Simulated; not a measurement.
# Li4Si2Ba2, PBE: a self-consistent calculation at fixed positions

Program: an electronic-structure code (development build), plane waves with its own PAW datasets. The cell is strained, with displaced atoms. It was generated, and needn't be a real material.

## Input

Lengths are in Å, energies in eV and positions fractional. Keys for the starting density, mixing and convergence are left out.

```yaml
crystal:
  lattice:
    - [4.664663, -0.007688, 0.01516]
    - [-0.010949, 6.79488, -0.046346]
    - [0.01999, -0.042913, 6.150888]
  atoms:
    - { symbol: Li, position: [0.031102, 0.236293, 0.617496] }
    - { symbol: Li, position: [0.028048, 0.683047, 0.564171] }
    - { symbol: Li, position: [0.521496, 0.279363, 0.485872] }
    - { symbol: Li, position: [0.503405, 0.741432, 0.402401] }
    - { symbol: Si, position: [0.973204, 0.461534, 0.29467] }
    - { symbol: Si, position: [0.46854, 0.984898, 0.703942] }
    - { symbol: Ba, position: [0.921642, 0.046433, 0.177518] }
    - { symbol: Ba, position: [0.484077, 0.483095, 0.869779] }
kpoints:
  mp_grid: { grid: [4, 3, 3], shift: [0.0, 0.5, 0.5] }
magnetization:
  spin_polarized: false
scf:
  occupations: { method: fermi_dirac }
  lower_state_search: "off"
hamiltonian:
  pseudopotentials: { kind: paw }
  xc: pbe
basis:
  ecutwfc: 420
```

## Result

- Free energy: -13989.6760 eV per cell, -1748.7095 eV per atom (its zero depends on the PAW datasets)
- Energy extrapolated to zero smearing: -13989.6490 eV per cell
- Valence electrons: 40
- k-points at the start of the run: 19
- Spin: not polarised

Electrons near each atom are the smooth valence density's integral over a sphere (radii in Å: Li 1.40, Si 1.40, Ba 1.40). The spheres may overlap, only waves up to 11 Å⁻¹ are summed, and the values aren't ionic charges.

| Atom | Electrons |
|---|---|
| Li 1 | 2.82 |
| Li 2 | 2.85 |
| Li 3 | 2.93 |
| Li 4 | 2.72 |
| Si 5 | 3.20 |
| Si 6 | 3.05 |
| Ba 7 | 7.41 |
| Ba 8 | 7.39 |

Long-wave Fourier components of the smooth valence density, as the integral over the cell of the density times exp(-iG·r), in electrons:

| h k l | d, Å | Re | Im |
|---|---|---|---|
| 0 1 0 | 6.794 | -1.64 | -3.75 |
| 0 0 1 | 6.150 | -2.43 | -0.24 |
| 1 0 0 | 4.665 | -0.68 | 1.69 |
| 0 1 -1 | 4.591 | -0.26 | 3.82 |
| 0 1 1 | 4.529 | -0.35 | -5.62 |
| 1 -1 0 | 3.851 | 4.19 | 3.67 |
| 1 1 0 | 3.840 | 5.98 | 0.49 |
| 1 0 1 | 3.728 | 2.49 | -6.34 |
| 1 0 -1 | 3.705 | -4.45 | 8.22 |
| 0 2 0 | 3.397 | 3.28 | -1.69 |
| 1 -1 1 | 3.284 | 8.24 | 1.93 |
| 1 1 -1 | 3.261 | 5.42 | 1.72 |
| 1 1 1 | 3.253 | 4.59 | -0.48 |
| 1 -1 -1 | 3.245 | 2.07 | 1.40 |

This state isn't known to be the ground state.
